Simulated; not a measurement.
# RhCr2K, RPBE with spin-orbit coupling: a self-consistent calculation at fixed positions

Program: an electronic-structure code (development build), plane waves with its own PAW datasets. The cell is a known structure type with other elements put in, then strained and with its atoms displaced. It was generated, and needn't be a real material.

## Input

Lengths are in Å, energies in eV and positions fractional. Keys for the starting density, mixing and convergence are left out.

```yaml
crystal:
  lattice:
    - [3.6e-05, 3.348298, 3.348301]
    - [3.34827, -1.3e-05, 3.348349]
    - [3.348082, 3.348159, 0.000175]
  atoms:
    - { symbol: Rh, position: [0.446292, 0.542495, 0.518268] }
    - { symbol: Cr, position: [0.290105, 0.286363, 0.153849] }
    - { symbol: Cr, position: [0.781558, 0.718699, 0.732063] }
    - { symbol: K, position: [0.957093, 0.019309, 0.014689] }
kpoints:
  mp_grid: { grid: [5, 5, 5], shift: [0.0, 0.0, 0.0] }
magnetization:
  noncollinear: true
  spin_orbit: true
scf:
  occupations: { method: fermi_dirac }
hamiltonian:
  pseudopotentials: { kind: paw_fr }
  xc: rpbe
basis:
  ecutwfc: 420
```

## Result

- Free energy: -14712.1052 eV per cell, -3678.0263 eV per atom (its zero depends on the PAW datasets)
- Energy extrapolated to zero smearing: -14711.9511 eV per cell
- Valence electrons: 54
- k-points at the start of the run: 63
- Spin: spinor wavefunctions, with every site's spin moment under 0.01 μB

Electrons near each atom are the smooth valence density's integral over a sphere (radii in Å: Rh 1.40, Cr 1.40, K 1.40). The spheres may overlap, only waves up to 11 Å⁻¹ are summed, and the values aren't ionic charges.

| Atom | Electrons |
|---|---|
| Rh 1 | 16.08 |
| Cr 2 | 13.03 |
| Cr 3 | 12.98 |
| K 4 | 8.16 |

Long-wave Fourier components of the smooth valence density, as its integral over the cell times exp(-iG·r), in electrons:

| h k l | d, Å | Re | Im |
|---|---|---|---|
| 0 1 0 | 3.866 | -10.8 | 2.70 |
| 1 1 1 | 3.866 | -6.77 | 0.90 |
| 1 0 0 | 3.866 | -6.70 | -2.49 |
| 0 0 1 | 3.866 | -1.63 | 2.78 |
| 1 1 0 | 3.348 | -1.77 | 6.29 |
| 1 0 1 | 3.348 | -2.54 | 0.95 |
| 0 1 1 | 3.348 | -2.63 | -12.3 |
| 1 2 1 | 2.368 | 26.9 | -1.25 |
| 2 1 1 | 2.368 | 27.1 | 1.96 |
| 1 -1 0 | 2.368 | 25.3 | 3.00 |
| 0 1 -1 | 2.368 | 25.0 | -6.47 |
| 1 1 2 | 2.368 | 25.4 | 5.42 |
| 1 0 -1 | 2.368 | 23.5 | -3.21 |
| 2 2 1 | 2.019 | -6.72 | 0.76 |

This state isn't known to be the ground state.
